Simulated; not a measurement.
# NiPtF6, r2SCAN +U: a self-consistent calculation at fixed positions

Program: an electronic-structure code (development build), plane waves with its own PAW datasets. The cell is a crystal's, with a point defect. It was generated, and needn't be a real material.

## Input

Lengths are in Å, energies in eV and positions fractional. Keys for the starting density, mixing and convergence are left out.

```yaml
crystal:
  lattice:
    - [4.842706, -0.15744, 0.104734]
    - [-2.5577, 4.313935, -0.173236]
    - [-2.369928, 1.361365, 4.215147]
  atoms:
    - { symbol: Ni, position: [0.479486, 0.484617, 0.509317] }
    - { symbol: Pt, position: [0.215935, 0.083132, 0.821846] }
    - { symbol: F, position: [0.882279, 0.368596, 0.794426] }
    - { symbol: F, position: [0.629174, 0.770178, 0.764979] }
    - { symbol: F, position: [0.793358, 0.885665, 0.267623] }
    - { symbol: F, position: [0.113233, 0.639784, 0.242404] }
    - { symbol: F, position: [0.367243, 0.215423, 0.27739] }
    - { symbol: F, position: [0.029691, 0.031766, 0.016179] }
kpoints:
  mp_grid: { grid: [5, 5, 4], shift: [0.5, 0.5, 0.5] }
magnetization:
  spin_polarized: true
scf:
  occupations: { method: fermi_dirac, width: 0.1095 }
hamiltonian:
  pseudopotentials: { kind: paw }
  xc: r2scan
  hubbard:
    projectors: all-electron-ortho-atomic
    sites: [{ species: Ni, l: d, u_eff: 2.74 }]
basis:
  ecutwfc: 500
```

## Result

- Free energy: -23219.7335 eV per cell, -2902.4667 eV per atom (its zero depends on the PAW datasets)
- Energy extrapolated to zero smearing: -23219.7040 eV per cell
- Valence electrons: 78
- k-points at the start of the run: 50
- Spin: collinear
- Total spin moment of the cell: about 0.1 μB

Electrons near each atom are the smooth valence density's integral over a sphere (radii in Å: Ni 1.38, Pt 1.40, F 0.96). The spheres may overlap, only waves up to 11 Å⁻¹ are summed, and the values aren't ionic charges. The spin moments are the program's own, from other spheres that don't overlap.

| Atom | Electrons | Spin moment, μB |
|---|---|---|
| Ni 1 | 18.27 | 1.25 |
| Pt 2 | 18.55 | -0.15 |
| F 3 | 6.66 | -0.11 |
| F 4 | 6.69 | -0.02 |
| F 5 | 6.67 | 0.00 |
| F 6 | 6.69 | -0.04 |
| F 7 | 6.73 | -0.21 |
| F 8 | 7.41 | -0.43 |

Eigenvalues of the Hubbard occupation matrices (spin up; spin down):

- Ni 1 3d: 0.85 0.95 0.97 0.98 0.99; 0.18 0.32 0.96 0.99 1.00

Long-wave Fourier components of the smooth valence density, as its integral over the cell times exp(-iG·r), in electrons:

| h k l | d, Å | Re | Im |
|---|---|---|---|
| 0 0 1 | 4.300 | -2.55 | 6.11 |
| 0 1 0 | 4.082 | 0.75 | -4.83 |
| 1 -1 -1 | 4.011 | -8.88 | -7.36 |
| 1 0 0 | 3.903 | -3.74 | -9.59 |
| 1 -1 0 | 3.699 | 28.9 | -6.05 |
| 0 1 1 | 3.445 | 28.4 | 0.74 |
| 1 0 -1 | 3.439 | 21.9 | -1.70 |
| 0 1 -1 | 2.636 | 13.8 | -3.40 |
| 1 0 1 | 2.541 | 18.0 | -3.03 |
| 1 -1 -2 | 2.505 | 7.07 | -0.24 |
| 1 -2 -1 | 2.502 | 6.38 | -4.26 |
| 2 -1 -1 | 2.416 | -3.73 | 0.68 |
| 1 1 0 | 2.369 | 3.33 | -3.10 |
| 1 -1 1 | 2.281 | -7.45 | -0.30 |

This state isn't known to be the ground state.
